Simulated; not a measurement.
# LuBr2O2, a composed functional: a self-consistent calculation at fixed positions

Program: an electronic-structure code (development build), plane waves with its own PAW datasets. The cell is a crystal's, with a point defect. It was generated, and needn't be a real material.

## Input

Lengths are in Å, energies in eV and positions fractional. Keys for the starting density, mixing and convergence are left out.

```yaml
crystal:
  lattice:
    - [3.826087, -0.079219, 0.041521]
    - [-0.079219, 3.771776, -0.002459]
    - [0.098883, -0.005857, 8.688817]
  atoms:
    - { symbol: Lu, position: [0.759282, 0.721096, 0.346209] }
    - { symbol: Br, position: [0.315308, 0.249708, 0.193468] }
    - { symbol: Br, position: [0.71643, 0.740858, 0.843295] }
    - { symbol: O, position: [0.78019, 0.279231, 0.480447] }
    - { symbol: O, position: [0.218597, 0.735452, 0.500523] }
kpoints:
  mp_grid: { grid: [5, 5, 2], shift: [0.5, 0.0, 0.5] }
magnetization:
  spin_polarized: false
scf:
  occupations: { method: fermi_dirac }
  lower_state_search: "off"
hamiltonian:
  pseudopotentials: { kind: paw }
  xc: { exchange: slater, correlation: lda }
basis:
  ecutwfc: 420
```

## Result

- Free energy: -20989.3954 eV per cell, -4197.8791 eV per atom (its zero depends on the PAW datasets)
- Energy extrapolated to zero smearing: -20989.2669 eV per cell
- Valence electrons: 51
- k-points at the start of the run: 25
- Spin: not polarised

Electrons near each atom are the smooth valence density's integral over a sphere (radii in Å: Lu 1.40, Br 1.40, O 0.95). The spheres may overlap, only waves up to 11 Å⁻¹ are summed, and the values aren't ionic charges.

| Atom | Electrons |
|---|---|
| Lu 1 | 23.04 |
| Br 2 | 6.08 |
| Br 3 | 5.66 |
| O 4 | 5.40 |
| O 5 | 5.30 |

Long-wave Fourier components of the smooth valence density, as its integral over the cell times exp(-iG·r), in electrons:

| h k l | d, Å | Re | Im |
|---|---|---|---|
| 0 0 1 | 8.687 | -19.3 | -20.6 |
| 0 0 2 | 4.344 | -2.06 | 21.4 |
| 1 0 0 | 3.823 | 0.56 | 19.4 |
| 0 1 0 | 3.769 | -5.06 | 18.7 |
| 1 0 1 | 3.528 | 6.46 | -10.0 |
| 1 0 -1 | 3.471 | -13.2 | -9.53 |
| 0 1 -1 | 3.459 | -5.01 | -12.4 |
| 0 1 1 | 3.457 | 11.2 | -7.01 |
| 1 0 2 | 2.902 | -18.4 | -3.75 |
| 0 0 3 | 2.896 | 3.62 | -3.71 |
| 0 1 -2 | 2.848 | 18.3 | -1.43 |
| 0 1 2 | 2.846 | -18.3 | -7.74 |
| 1 0 -2 | 2.839 | 22.6 | -6.39 |
| 1 -1 0 | 2.742 | 12.1 | -4.87 |

This state isn't known to be the ground state.
